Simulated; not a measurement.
# Pb2AlF5, PBE: a self-consistent calculation at fixed positions

Program: an electronic-structure code (development build), plane waves with its own PAW datasets. The cell is a known structure type with other elements put in, at an estimated volume. It was generated, and needn't be a real material.

## Input

Lengths are in Å, energies in eV and positions fractional. Keys for the starting density, mixing and convergence are left out.

```yaml
crystal:
  lattice:
    - [5.841802, 0.0, 0.0]
    - [0.0, 5.841802, 0.0]
    - [0.0, 0.0, 3.622603]
  atoms:
    - { symbol: Pb, position: [0.0, 0.5, 0.5] }
    - { symbol: Pb, position: [0.5, 0.0, 0.5] }
    - { symbol: Al, position: [0.0, 0.0, 0.0] }
    - { symbol: F, position: [0.0, 0.0, 0.5] }
    - { symbol: F, position: [0.219, 0.219, 0.0] }
    - { symbol: F, position: [0.781, 0.219, 0.0] }
    - { symbol: F, position: [0.781, 0.781, 0.0] }
    - { symbol: F, position: [0.219, 0.781, 0.0] }
kpoints:
  mp_grid: { grid: [3, 3, 5], shift: [0.0, 0.0, 0.5] }
magnetization:
  spin_polarized: false
scf:
  occupations: { method: fermi_dirac, width: 0.0126 }
  lower_state_search: "off"
hamiltonian:
  pseudopotentials: { kind: paw }
  xc: pbe
basis:
  ecutwfc: 420
```

## Result

- Free energy: -28395.9564 eV per cell, -3549.4945 eV per atom (its zero depends on the PAW datasets)
- Energy extrapolated to zero smearing: -28395.9563 eV per cell
- Valence electrons: 66
- k-points at the start of the run: 9
- Spin: not polarised

Electrons near each atom are the smooth valence density's integral over a sphere (radii in Å: Pb 1.40, Al 1.40, F 0.96). The spheres may overlap, only waves up to 11 Å⁻¹ are summed, and the values aren't ionic charges.

| Atom | Electrons |
|---|---|
| Pb 1 | 11.83 |
| Pb 2 | 11.83 |
| Al 3 | 4.74 |
| F 4 | 6.84 |
| F 5 | 6.74 |
| F 6 | 6.74 |
| F 7 | 6.74 |
| F 8 | 6.74 |

Long-wave Fourier components of the smooth valence density, as its integral over the cell times exp(-iG·r), in electrons:

| h k l | d, Å | Re | Im |
|---|---|---|---|
| 0 1 0 | 5.842 | 13.3 | 0.00 |
| 1 0 0 | 5.842 | 13.3 | 0.00 |
| 1 1 0 | 4.131 | -11.1 | 0.00 |
| 1 -1 0 | 4.131 | -11.1 | 0.00 |
| 0 0 1 | 3.623 | 1.00 | 0.00 |
| 0 1 1 | 3.079 | -0.72 | 0.00 |
| 0 1 -1 | 3.079 | -0.72 | 0.00 |
| 1 0 1 | 3.079 | -0.72 | 0.00 |
| 1 0 -1 | 3.079 | -0.72 | 0.00 |
| 0 2 0 | 2.921 | 0.24 | 0.00 |
| 2 0 0 | 2.921 | 0.24 | 0.00 |
| 1 1 1 | 2.724 | 9.33 | 0.00 |
| 1 1 -1 | 2.724 | 9.33 | 0.00 |
| 1 -1 1 | 2.724 | 9.33 | 0.00 |

This state isn't known to be the ground state.
